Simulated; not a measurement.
# VO2Cu, PBE0: a self-consistent calculation at fixed positions

Program: an electronic-structure code (development build), plane waves with its own PAW datasets. The cell is a known structure type with other elements put in, at an estimated volume. It was generated, and needn't be a real material.

## Input

Lengths are in Å, energies in eV and positions fractional. Keys for the starting density, mixing and convergence are left out.

```yaml
crystal:
  lattice:
    - [0.0, -1.465082, 2.435842]
    - [0.690068, -1.292381, -2.435842]
    - [5.164262, 1.292381, 2.435842]
  atoms:
    - { symbol: V, position: [0.5, 0.5, 0.5], spin: 2.0 }
    - { symbol: O, position: [0.88, 0.12, 0.36], spin: 0.0 }
    - { symbol: O, position: [0.12, 0.88, 0.64], spin: 0.0 }
    - { symbol: Cu, position: [0.0, 0.0, 0.0], spin: 1.0 }
kpoints:
  mp_grid: { grid: [7, 7, 3], shift: [0, 0, 0] }
magnetization:
  spin_polarized: true
scf:
  occupations: { method: fermi_dirac }
hamiltonian:
  pseudopotentials: { kind: paw }
  xc: pbe0
basis:
  ecutwfc: 420
```

## Result

- Free energy: -10670.1107 eV per cell, -2667.5277 eV per atom (its zero depends on the PAW datasets)
- Energy extrapolated to zero smearing: -10670.1105 eV per cell
- Valence electrons: 44
- k-points at the start of the run: 44
- Spin: collinear
- Total spin moment of the cell: about 2.0 μB

Electrons near each atom are the smooth valence density's integral over a sphere (radii in Å: V 1.40, O 0.95, Cu 1.40). The spheres may overlap, only waves up to 11 Å⁻¹ are summed, and the values aren't ionic charges. The spin moments are the program's own, from other spheres that don't overlap.

| Atom | Electrons | Spin moment, μB |
|---|---|---|
| V 1 | 14.94 | 1.32 |
| O 2 | 6.02 | 0.02 |
| O 3 | 6.02 | 0.02 |
| Cu 4 | 18.48 | 0.05 |

Long-wave Fourier components of the smooth valence density, as its integral over the cell times exp(-iG·r), in electrons:

| h k l | d, Å | Re | Im |
|---|---|---|---|
| 0 0 1 | 5.620 | -0.84 | 0.00 |
| 0 0 2 | 2.810 | 20.5 | 0.00 |
| 0 1 0 | 2.436 | 11.7 | 0.00 |
| 1 -1 1 | 2.436 | 11.7 | 0.00 |
| 1 0 0 | 2.436 | 11.6 | 0.00 |
| 0 1 -1 | 2.363 | 20.2 | 0.00 |
| 1 -1 0 | 2.363 | 20.2 | 0.00 |
| 1 0 1 | 2.363 | 20.2 | 0.00 |
| 1 -1 2 | 2.126 | 11.5 | 0.00 |
| 0 1 1 | 2.126 | 11.5 | 0.00 |
| 1 0 -1 | 2.126 | 11.6 | 0.00 |
| 0 1 -2 | 1.988 | 0.78 | 0.00 |
| 1 -1 -1 | 1.988 | 0.78 | 0.00 |
| 1 0 2 | 1.988 | 0.74 | 0.00 |

This state isn't known to be the ground state. A hybrid can settle in a wrong state on a partly filled d or f shell, so these values are doubtful.
